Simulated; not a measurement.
# AsSe2Rb, r2SCAN: a self-consistent calculation at fixed positions

Program: an electronic-structure code (development build), plane waves with its own PAW datasets. The cell is a known structure type with other elements put in, at an estimated volume. It was generated, and needn't be a real material.

## Input

Lengths are in Å, energies in eV and positions fractional. Keys for the starting density, mixing and convergence are left out.

```yaml
crystal:
  lattice:
    - [2.014529, 3.48926, 0.0]
    - [-2.014529, 3.48926, 0.0]
    - [0.0, -2.326173, 7.644541]
  atoms:
    - { symbol: As, position: [0.5, 0.5, 0.5] }
    - { symbol: Se, position: [0.2308, 0.2308, 0.6924] }
    - { symbol: Se, position: [0.7692, 0.7692, 0.3076] }
    - { symbol: Rb, position: [0.0, 0.0, 0.0] }
kpoints:
  mp_grid: { grid: [5, 5, 3], shift: [0.5, 0.5, 0.0] }
magnetization:
  spin_polarized: false
scf:
  occupations: { method: fermi_dirac }
  lower_state_search: "off"
hamiltonian:
  pseudopotentials: { kind: paw }
  xc: r2scan
basis:
  ecutwfc: 500
```

## Result

- Free energy: -19101.1154 eV per cell, -4775.2788 eV per atom (its zero depends on the PAW datasets)
- Energy extrapolated to zero smearing: -19101.1153 eV per cell
- Valence electrons: 56
- k-points at the start of the run: 24
- Spin: not polarised

Electrons near each atom are the smooth valence density's integral over a sphere (radii in Å: As 1.40, Se 1.40, Rb 1.40). The spheres may overlap, only waves up to 11 Å⁻¹ are summed, and the values aren't ionic charges.

| Atom | Electrons |
|---|---|
| As 1 | 13.61 |
| Se 2 | 14.99 |
| Se 3 | 14.99 |
| Rb 4 | 7.47 |

Long-wave Fourier components of the smooth valence density, as the integral over the cell of the density times exp(-iG·r), in electrons:

| h k l | d, Å | Re | Im |
|---|---|---|---|
| 0 0 1 | 7.644 | -16.8 | 0.00 |
| 0 0 2 | 3.822 | -2.13 | 0.00 |
| 1 1 -1 | 3.450 | -3.01 | 0.00 |
| 0 1 0 | 3.450 | -3.02 | 0.00 |
| 1 0 0 | 3.450 | -3.02 | 0.00 |
| 1 1 0 | 3.338 | -7.32 | 0.00 |
| 0 1 -1 | 3.338 | -7.32 | 0.00 |
| 1 0 -1 | 3.338 | -7.32 | 0.00 |
| 0 1 1 | 2.981 | 33.3 | 0.00 |
| 1 0 1 | 2.981 | 33.3 | 0.00 |
| 1 1 -2 | 2.981 | 33.3 | 0.00 |
| 1 1 1 | 2.777 | 5.99 | 0.00 |
| 0 1 -2 | 2.777 | 5.99 | 0.00 |
| 1 0 -2 | 2.777 | 5.99 | 0.00 |

This state isn't known to be the ground state.
